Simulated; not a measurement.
# Pd2Sb2Yb2, r2SCAN +U: a self-consistent calculation at fixed positions

Program: an electronic-structure code (development build), plane waves with its own PAW datasets. The cell matches entry 1538721 of the Crystallography Open Database, at 0.990 times its volume per atom.

## Input

Lengths are in Å, energies in eV and positions fractional. Keys for the starting density, mixing and convergence are left out.

```yaml
crystal:
  lattice:
    - [0.0, 3.22438912, 3.22438912]
    - [3.22438912, 0.0, 3.22438912]
    - [6.44877825, 6.44877825, 0.0]
  atoms:
    - { symbol: Pd, position: [0.0, 0.0, 0.0], spin: 1.0 }
    - { symbol: Pd, position: [0.0, 0.0, 0.5], spin: 1.0 }
    - { symbol: Sb, position: [0.5, 0.5, 0.25], spin: 0.0 }
    - { symbol: Sb, position: [0.5, 0.5, 0.75], spin: 0.0 }
    - { symbol: Yb, position: [0.25, 0.25, 0.125], spin: 1.0 }
    - { symbol: Yb, position: [0.25, 0.25, 0.625], spin: 1.0 }
kpoints:
  mp_grid: { grid: [5, 5, 3], shift: [0.5, 0.5, 0.0] }
magnetization:
  spin_polarized: true
scf:
  occupations: { method: fermi_dirac, width: 0.0165 }
hamiltonian:
  pseudopotentials: { kind: paw }
  xc: r2scan
  hubbard:
    projectors: all-electron-ortho-atomic
    sites: [{ species: Yb, l: f, u: 2.95, j: 0.84 }]
basis:
  ecutwfc: 500
```

## Result

- Free energy: -54581.9756 eV per cell, -9096.9959 eV per atom (its zero depends on the PAW datasets)
- Energy extrapolated to zero smearing: -54581.9692 eV per cell
- Valence electrons: 114
- k-points at the start of the run: 24
- Spin: collinear
- Total spin moment of the cell: about 1.0 μB

Electrons near each atom are the smooth valence density's integral over a sphere (radii in Å: Pd 1.40, Sb 1.40, Yb 1.40). The spheres may overlap, only waves up to 11 Å⁻¹ are summed, and the values aren't ionic charges. The spin moments are the program's own, from other spheres that don't overlap.

| Atom | Electrons | Spin moment, μB |
|---|---|---|
| Pd 1 | 17.32 | -0.01 |
| Pd 2 | 17.32 | -0.01 |
| Sb 3 | 13.33 | -0.01 |
| Sb 4 | 13.33 | -0.01 |
| Yb 5 | 22.33 | 0.50 |
| Yb 6 | 22.33 | 0.50 |

Long-wave Fourier components of the smooth valence density, as its integral over the cell times exp(-iG·r), in electrons:

| h k l | d, Å | Re | Im |
|---|---|---|---|
| 0 0 2 | 3.723 | 6.10 | -36.6 |
| 0 1 0 | 3.723 | 6.10 | -36.6 |
| 1 0 0 | 3.723 | 6.10 | -36.6 |
| 1 1 2 | 3.723 | 6.10 | 36.6 |
| 1 0 2 | 3.224 | 9.30 | 0.00 |
| 1 1 0 | 3.224 | 9.32 | 0.00 |
| 0 1 2 | 3.224 | 9.30 | 0.00 |
| 0 1 -2 | 2.280 | 58.3 | 0.00 |
| 1 0 -2 | 2.280 | 58.3 | 0.00 |
| 1 1 4 | 2.280 | 58.3 | -0.01 |
| 1 2 2 | 2.280 | 58.3 | -0.01 |
| 1 -1 0 | 2.280 | 58.3 | 0.00 |
| 2 1 2 | 2.280 | 58.3 | -0.01 |
| 1 0 4 | 1.944 | 3.00 | 22.9 |

A later search on this cell and these settings reached a lower state, so the state above isn't the ground state.
